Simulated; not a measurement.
# V2Rb2Br6, r2SCAN: a self-consistent calculation at fixed positions

Program: an electronic-structure code (development build), plane waves with its own PAW datasets. The cell is a slab in vacuum. It was generated, and needn't be a real material.

## Input

Lengths are in Å, energies in eV and positions fractional. Keys for the starting density, mixing and convergence are left out.

```yaml
crystal:
  lattice:
    - [7.55957, 0.0, 0.0]
    - [-4.011734, 6.330347, 0.0]
    - [0.0, 0.0, 21.71035317]
  atoms:
    - { symbol: V, position: [0.00181, 0.995815, 0.39151827] }
    - { symbol: V, position: [0.022649, 0.039383, 0.53154175] }
    - { symbol: Rb, position: [0.323773, 0.653053, 0.60267956] }
    - { symbol: Rb, position: [0.692868, 0.369842, 0.4635686] }
    - { symbol: Br, position: [0.180178, 0.348334, 0.46410793] }
    - { symbol: Br, position: [0.886691, 0.201925, 0.60771883] }
    - { symbol: Br, position: [0.648694, 0.817867, 0.4700371] }
    - { symbol: Br, position: [0.863921, 0.666676, 0.60848173] }
    - { symbol: Br, position: [0.187516, 0.854001, 0.46862092] }
    - { symbol: Br, position: [0.358738, 0.176233, 0.6080781] }
kpoints:
  mp_grid: { grid: [3, 3, 1], shift: [0.0, 0.0, 0.0] }
magnetization:
  spin_polarized: false
scf:
  occupations: { method: fermi_dirac, width: 0.0292 }
  lower_state_search: "off"
hamiltonian:
  pseudopotentials: { kind: paw }
  xc: r2scan
efield:
  axis: 3
  dipole_correction: true
  amplitude: -0.267
basis:
  ecutwfc: 500
```

## Result

- Free energy: -29154.0561 eV per cell, -2915.4056 eV per atom (its zero depends on the PAW datasets)
- Energy extrapolated to zero smearing: -29154.0360 eV per cell
- Valence electrons: 86
- k-points at the start of the run: 5
- Spin: not polarised

Electrons near each atom are the smooth valence density's integral over a sphere (radii in Å: V 1.40, Rb 1.40, Br 1.40). The spheres may overlap, only waves up to 11 Å⁻¹ are summed, and the values aren't ionic charges.

| Atom | Electrons |
|---|---|
| V 1 | 11.66 |
| V 2 | 11.76 |
| Rb 3 | 7.45 |
| Rb 4 | 7.44 |
| Br 5 | 6.15 |
| Br 6 | 6.09 |
| Br 7 | 6.08 |
| Br 8 | 6.05 |
| Br 9 | 6.10 |
| Br 10 | 6.05 |

Long-wave Fourier components of the smooth valence density, as the integral over the cell of the density times exp(-iG·r), in electrons:

| h k l | d, Å | Re | Im |
|---|---|---|---|
| 0 0 1 | 21.710 | -74.6 | 6.85 |
| 0 0 2 | 10.855 | 46.1 | -8.75 |
| 0 0 3 | 7.237 | -14.3 | 4.26 |
| 1 -1 0 | 6.595 | 21.1 | 0.17 |
| 1 0 0 | 6.385 | 22.8 | -3.73 |
| 0 1 0 | 6.330 | 17.4 | -2.43 |
| 1 -1 1 | 6.310 | -19.3 | -5.77 |
| 1 -1 -1 | 6.310 | -17.5 | 5.23 |
| 1 0 1 | 6.126 | -17.8 | -0.48 |
| 1 0 -1 | 6.126 | -21.3 | 6.78 |
| 0 1 1 | 6.077 | -14.7 | -3.47 |
| 0 1 -1 | 6.077 | -15.7 | 7.95 |
| 1 -1 2 | 5.636 | 13.6 | 8.01 |
| 1 -1 -2 | 5.636 | 9.64 | -7.17 |

This state isn't known to be the ground state.
